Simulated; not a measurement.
# Pd5I2Al, PBE: a self-consistent calculation at fixed positions

Program: an electronic-structure code (development build), plane waves with its own PAW datasets. The cell is strained, with displaced atoms. It was generated, and needn't be a real material.

## Input

Lengths are in Å, energies in eV and positions fractional. Keys for the starting density, mixing and convergence are left out.

```yaml
crystal:
  lattice:
    - [-0.016284, 4.044566, 0.000301]
    - [4.021203, -0.016284, 0.006149]
    - [1.987618, 2.013415, -9.690879]
  atoms:
    - { symbol: Pd, position: [0.994229, 0.99093, 0.996107] }
    - { symbol: I, position: [0.254989, 0.172829, 0.657914] }
    - { symbol: I, position: [0.843719, 0.866173, 0.351578] }
    - { symbol: Pd, position: [0.618976, 0.162002, 0.819258] }
    - { symbol: Pd, position: [0.113634, 0.619058, 0.841704] }
    - { symbol: Pd, position: [0.390936, 0.904169, 0.164961] }
    - { symbol: Pd, position: [0.972493, 0.378346, 0.195434] }
    - { symbol: Al, position: [0.467926, 0.455265, 0.998281] }
kpoints:
  mp_grid: { grid: [5, 5, 2], shift: [0.5, 0.5, 0.0] }
magnetization:
  spin_polarized: false
scf:
  occupations: { method: fermi_dirac, width: 0.0183 }
  lower_state_search: "off"
hamiltonian:
  pseudopotentials: { kind: paw }
  xc: pbe
total_charge: 1
basis:
  ecutwfc: 420
```

## Result

- Free energy: -50442.0615 eV per cell, -6305.2577 eV per atom (its zero depends on the PAW datasets)
- Energy extrapolated to zero smearing: -50442.0567 eV per cell
- Valence electrons: 126
- k-points at the start of the run: 26
- Spin: not polarised

Electrons near each atom are the smooth valence density's integral over a sphere (radii in Å: Pd 1.40, I 1.40, Al 1.40). The spheres may overlap, only waves up to 11 Å⁻¹ are summed, and the values aren't ionic charges.

| Atom | Electrons |
|---|---|
| Pd 1 | 17.60 |
| I 2 | 15.17 |
| I 3 | 15.21 |
| Pd 4 | 17.60 |
| Pd 5 | 17.60 |
| Pd 6 | 17.50 |
| Pd 7 | 17.59 |
| Al 8 | 2.55 |

Long-wave Fourier components of the smooth valence density, as its integral over the cell times exp(-iG·r), in electrons:

| h k l | d, Å | Re | Im |
|---|---|---|---|
| 0 0 1 | 9.694 | 32.6 | 0.01 |
| 0 0 2 | 4.847 | -27.4 | 3.87 |
| 1 0 0 | 3.959 | 22.3 | -7.88 |
| 1 0 1 | 3.959 | 21.5 | -13.3 |
| 0 1 0 | 3.940 | 25.0 | -5.37 |
| 0 1 1 | 3.935 | 21.5 | -1.94 |
| 1 0 -1 | 3.429 | -2.00 | 5.30 |
| 1 0 2 | 3.428 | -16.3 | 11.2 |
| 0 1 -1 | 3.419 | -10.6 | 5.24 |
| 0 1 2 | 3.409 | -6.53 | 5.02 |
| 0 0 3 | 3.231 | -13.3 | 3.78 |
| 1 -1 0 | 2.863 | -12.8 | -1.74 |
| 1 1 1 | 2.840 | -11.8 | 4.99 |
| 1 0 -2 | 2.799 | 27.0 | -6.00 |

This state isn't known to be the ground state.
